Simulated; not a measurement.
# F6TlSn, r2SCAN: a self-consistent calculation at fixed positions

Program: an electronic-structure code (development build), plane waves with its own PAW datasets. The cell is a known structure type with other elements put in, at an estimated volume. It was generated, and needn't be a real material.

## Input

Lengths are in Å, energies in eV and positions fractional. Keys for the starting density, mixing and convergence are left out.

```yaml
crystal:
  lattice:
    - [5.432634, 0.0, 0.0]
    - [-2.640162, 4.806399, 0.0]
    - [0.071833, -2.866382, 5.132879]
  atoms:
    - { symbol: F, position: [0.2508, 0.8537, 0.7367] }
    - { symbol: F, position: [0.7492, 0.1463, 0.2633] }
    - { symbol: F, position: [0.5758, 0.4399, 0.7232] }
    - { symbol: F, position: [0.4242, 0.5601, 0.2768] }
    - { symbol: F, position: [0.8644, 0.1243, 0.7376] }
    - { symbol: F, position: [0.1356, 0.8757, 0.2624] }
    - { symbol: Tl, position: [0.0, 0.0, 0.0] }
    - { symbol: Sn, position: [0.5, 0.0, 0.5] }
kpoints:
  mp_grid: { grid: [4, 4, 4], shift: [0.0, 0.0, 0.0] }
magnetization:
  spin_polarized: false
scf:
  occupations: { method: fermi_dirac, width: 0.0841 }
  lower_state_search: "off"
hamiltonian:
  pseudopotentials: { kind: paw }
  xc: r2scan
basis:
  ecutwfc: 500
```

## Result

- Free energy: -22356.8147 eV per cell, -2794.6018 eV per atom (its zero depends on the PAW datasets)
- Energy extrapolated to zero smearing: -22356.7872 eV per cell
- Valence electrons: 69
- k-points at the start of the run: 36
- Spin: not polarised

Electrons near each atom are the smooth valence density's integral over a sphere (radii in Å: F 0.96, Tl 1.40, Sn 1.40). The spheres may overlap, only waves up to 11 Å⁻¹ are summed, and the values aren't ionic charges.

| Atom | Electrons |
|---|---|
| F 1 | 6.72 |
| F 2 | 6.72 |
| F 3 | 6.71 |
| F 4 | 6.71 |
| F 5 | 6.73 |
| F 6 | 6.73 |
| Tl 7 | 11.15 |
| Sn 8 | 12.40 |

Long-wave Fourier components of the smooth valence density, as its integral over the cell times exp(-iG·r), in electrons:

| h k l | d, Å | Re | Im |
|---|---|---|---|
| 0 0 1 | 5.133 | -5.20 | 0.00 |
| 1 0 0 | 4.612 | -3.94 | 0.00 |
| 1 -1 0 | 4.508 | -3.46 | 0.00 |
| 0 1 -1 | 4.496 | -3.75 | 0.00 |
| 0 1 0 | 4.196 | 23.5 | 0.00 |
| 1 -1 1 | 3.988 | 22.1 | 0.00 |
| 1 0 -1 | 3.954 | 21.9 | 0.00 |
| 1 0 1 | 3.072 | 14.0 | 0.00 |
| 1 -1 -1 | 2.996 | 10.6 | 0.00 |
| 0 1 -2 | 2.910 | 11.0 | 0.00 |
| 1 1 -1 | 2.773 | 4.02 | 0.00 |
| 1 -2 1 | 2.738 | -3.63 | 0.00 |
| 2 -1 0 | 2.715 | -3.23 | 0.00 |
| 0 1 1 | 2.672 | 2.21 | 0.00 |

This state isn't known to be the ground state.
